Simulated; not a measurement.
# Ca3Li3Pb3, r2SCAN: a self-consistent calculation at fixed positions

Program: an electronic-structure code (development build), plane waves with its own PAW datasets. The cell is strained, with displaced atoms. It was generated, and needn't be a real material.

## Input

Lengths are in Å, energies in eV and positions fractional. Keys for the starting density, mixing and convergence are left out.

```yaml
crystal:
  lattice:
    - [2.492586, 4.316212, -0.002057]
    - [-2.488451, 4.313825, 4.1e-05]
    - [-0.004675, -0.002594, 11.081705]
  atoms:
    - { symbol: Ca, position: [0.008691, 0.02054, 0.333221] }
    - { symbol: Ca, position: [0.91657, 0.006643, 0.646752] }
    - { symbol: Ca, position: [0.007588, 0.951916, 0.985538] }
    - { symbol: Li, position: [0.691229, 0.639449, 0.189946] }
    - { symbol: Li, position: [0.702539, 0.60497, 0.783009] }
    - { symbol: Li, position: [0.372173, 0.341063, 0.521974] }
    - { symbol: Pb, position: [0.344689, 0.371916, 0.14927] }
    - { symbol: Pb, position: [0.371283, 0.298441, 0.853404] }
    - { symbol: Pb, position: [0.694654, 0.626343, 0.501142] }
kpoints:
  mp_grid: { grid: [4, 4, 2], shift: [0.0, 0.5, 0.5] }
magnetization:
  spin_polarized: false
scf:
  occupations: { method: fermi_dirac }
  lower_state_search: "off"
hamiltonian:
  pseudopotentials: { kind: paw }
  xc: r2scan
basis:
  ecutwfc: 500
```

## Result

- Free energy: -41847.4972 eV per cell, -4649.7219 eV per atom (its zero depends on the PAW datasets)
- Energy extrapolated to zero smearing: -41847.4458 eV per cell
- Valence electrons: 81
- k-points at the start of the run: 16
- Spin: not polarised

Electrons near each atom are the smooth valence density's integral over a sphere (radii in Å: Ca 1.40, Li 1.40, Pb 1.40). The spheres may overlap, only waves up to 11 Å⁻¹ are summed, and the values aren't ionic charges.

| Atom | Electrons |
|---|---|
| Ca 1 | 8.35 |
| Ca 2 | 8.44 |
| Ca 3 | 8.40 |
| Li 4 | 2.63 |
| Li 5 | 2.61 |
| Li 6 | 2.68 |
| Pb 7 | 12.14 |
| Pb 8 | 12.15 |
| Pb 9 | 12.23 |

Long-wave Fourier components of the smooth valence density, as its integral over the cell times exp(-iG·r), in electrons:

| h k l | d, Å | Re | Im |
|---|---|---|---|
| 0 0 1 | 11.082 | 0.40 | 0.70 |
| 0 0 2 | 5.541 | 5.04 | -0.75 |
| 1 0 0 | 4.316 | 1.21 | -0.64 |
| 1 1 0 | 4.315 | 6.41 | 11.5 |
| 0 1 0 | 4.312 | -0.68 | -7.60 |
| 1 0 -1 | 4.023 | 0.88 | -16.1 |
| 1 1 -1 | 4.022 | 2.60 | 19.2 |
| 1 1 1 | 4.020 | -3.16 | 14.4 |
| 1 0 1 | 4.020 | -6.96 | -19.4 |
| 0 1 1 | 4.019 | 1.84 | -8.71 |
| 0 1 -1 | 4.018 | -1.05 | -14.1 |
| 0 0 3 | 3.694 | -12.7 | 4.80 |
| 1 0 -2 | 3.406 | -1.36 | 5.60 |
| 1 1 -2 | 3.405 | -3.89 | -5.42 |

This state isn't known to be the ground state.
